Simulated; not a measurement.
# Al2LaPb3, PBE: a self-consistent calculation at fixed positions

Program: an electronic-structure code (development build), plane waves with its own PAW datasets. The cell is a slab in vacuum. It was generated, and needn't be a real material.

## Input

Lengths are in Å, energies in eV and positions fractional. Keys for the starting density, mixing and convergence are left out.

```yaml
crystal:
  lattice:
    - [4.97849, 0.0, 0.0]
    - [6.9e-05, 6.128053, 0.0]
    - [0.0, 0.0, 21.68365389]
  atoms:
    - { symbol: Al, position: [0.001571, 0.704918, 0.55414484] }
    - { symbol: Al, position: [0.958288, 0.766699, 0.39200035] }
    - { symbol: La, position: [0.949079, 0.205896, 0.47941962] }
    - { symbol: Pb, position: [0.504883, 0.939709, 0.60799965] }
    - { symbol: Pb, position: [0.51187, 0.745724, 0.47708126] }
    - { symbol: Pb, position: [0.508578, 0.477253, 0.59125338] }
kpoints:
  mp_grid: { grid: [4, 3, 1], shift: [0.0, 0.5, 0.0] }
magnetization:
  spin_polarized: false
scf:
  occupations: { method: methfessel_paxton, width: 0.1597 }
  lower_state_search: "off"
hamiltonian:
  pseudopotentials: { kind: paw }
  xc: pbe
efield:
  axis: 3
  dipole_correction: true
basis:
  ecutwfc: 420
```

## Result

- Free energy: -43041.5922 eV per cell, -7173.5987 eV per atom (its zero depends on the PAW datasets)
- Energy extrapolated to zero smearing: -43041.5896 eV per cell
- Valence electrons: 59
- k-points at the start of the run: 7
- Spin: not polarised

Electrons near each atom are the smooth valence density's integral over a sphere (radii in Å: Al 1.40, La 1.40, Pb 1.40). The spheres may overlap, only waves up to 11 Å⁻¹ are summed, and the values aren't ionic charges.

| Atom | Electrons |
|---|---|
| Al 1 | 1.88 |
| Al 2 | 1.71 |
| La 3 | 8.11 |
| Pb 4 | 12.04 |
| Pb 5 | 12.12 |
| Pb 6 | 12.10 |

Long-wave Fourier components of the smooth valence density, as its integral over the cell times exp(-iG·r), in electrons:

| h k l | d, Å | Re | Im |
|---|---|---|---|
| 0 0 1 | 21.684 | -51.6 | 11.9 |
| 0 0 2 | 10.842 | 33.2 | -17.8 |
| 0 0 3 | 7.228 | -12.3 | 14.7 |
| 0 1 0 | 6.128 | 0.83 | 10.6 |
| 0 1 1 | 5.897 | -0.73 | -9.22 |
| 0 1 -1 | 5.897 | 0.24 | -9.17 |
| 0 0 4 | 5.421 | -2.76 | -4.27 |
| 0 1 2 | 5.335 | -0.47 | 6.64 |
| 0 1 -2 | 5.335 | -1.49 | 4.87 |
| 1 0 0 | 4.979 | -22.4 | 4.41 |
| 1 0 1 | 4.852 | 18.7 | -16.3 |
| 1 0 -1 | 4.852 | 18.3 | 8.17 |
| 0 1 3 | 4.674 | 1.84 | -4.82 |
| 0 1 -3 | 4.674 | 1.42 | 0.50 |

This state isn't known to be the ground state.
